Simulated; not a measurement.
# Ba2Ti2O6, PBE: a self-consistent calculation at fixed positions

Program: an electronic-structure code (development build), plane waves with its own PAW datasets. The cell matches entry 9016084 of the Crystallography Open Database, at 0.966 times its volume per atom.

## Input

Lengths are in Å, energies in eV and positions fractional. Keys for the starting density, mixing and convergence are left out.

```yaml
crystal:
  lattice:
    - [-7.87698391, 0.0, 0.0]
    - [0.0, -2.80457283, 2.81322266]
    - [0.0, 2.80457283, 2.81322266]
  atoms:
    - { symbol: Ba, position: [0.0, 0.0, 0.0] }
    - { symbol: Ba, position: [0.5, 0.0, 0.0] }
    - { symbol: Ti, position: [0.25, 0.5079, 0.5079] }
    - { symbol: Ti, position: [0.75, 0.5079, 0.5079] }
    - { symbol: O, position: [0.0, 0.4921, 0.4921] }
    - { symbol: O, position: [0.5, 0.4921, 0.4921] }
    - { symbol: O, position: [0.25, 0.99371, 0.50251] }
    - { symbol: O, position: [0.75, 0.99371, 0.50251] }
    - { symbol: O, position: [0.25, 0.50251, 0.99371] }
    - { symbol: O, position: [0.75, 0.50251, 0.99371] }
kpoints:
  mp_grid: { grid: [3, 5, 5], shift: [0.5, 0.0, 0.0] }
magnetization:
  spin_polarized: false
scf:
  occupations: { method: gaussian, width: 0.153 }
hamiltonian:
  pseudopotentials: { kind: paw }
  xc: pbe
total_charge: -1
basis:
  ecutwfc: 420
```

## Result

- Free energy: -20305.6241 eV per cell, -2030.5624 eV per atom (its zero depends on the PAW datasets)
- Energy extrapolated to zero smearing: -20305.6037 eV per cell
- Valence electrons: 81
- k-points at the start of the run: 18
- Spin: not polarised

Electrons near each atom are the smooth valence density's integral over a sphere (radii in Å: Ba 1.40, Ti 1.40, O 0.95). The spheres may overlap, only waves up to 11 Å⁻¹ are summed, and the values aren't ionic charges.

| Atom | Electrons |
|---|---|
| Ba 1 | 7.53 |
| Ba 2 | 7.53 |
| Ti 3 | 12.07 |
| Ti 4 | 12.07 |
| O 5 | 5.77 |
| O 6 | 5.77 |
| O 7 | 5.76 |
| O 8 | 5.76 |
| O 9 | 5.76 |
| O 10 | 5.76 |

Long-wave Fourier components of the smooth valence density, as its integral over the cell times exp(-iG·r), in electrons:

| h k l | d, Å | Re | Im |
|---|---|---|---|
| 0 0 1 | 3.972 | -17.2 | 0.93 |
| 0 1 0 | 3.972 | -17.2 | 0.93 |
| 2 0 0 | 3.938 | -17.3 | 0.00 |
| 0 1 1 | 2.813 | 11.0 | -0.94 |
| 0 1 -1 | 2.805 | 11.1 | 0.00 |
| 2 0 1 | 2.797 | 11.0 | -1.60 |
| 2 0 -1 | 2.797 | 11.0 | 1.60 |
| 2 1 0 | 2.797 | 11.0 | -1.60 |
| 2 -1 0 | 2.797 | 11.0 | 1.60 |
| 2 1 1 | 2.289 | 13.9 | 2.21 |
| 2 -1 -1 | 2.289 | 13.9 | -2.21 |
| 2 1 -1 | 2.284 | 13.8 | 0.00 |
| 2 -1 1 | 2.284 | 13.8 | 0.00 |
| 0 0 2 | 1.986 | 29.3 | -0.04 |

This state isn't known to be the ground state.
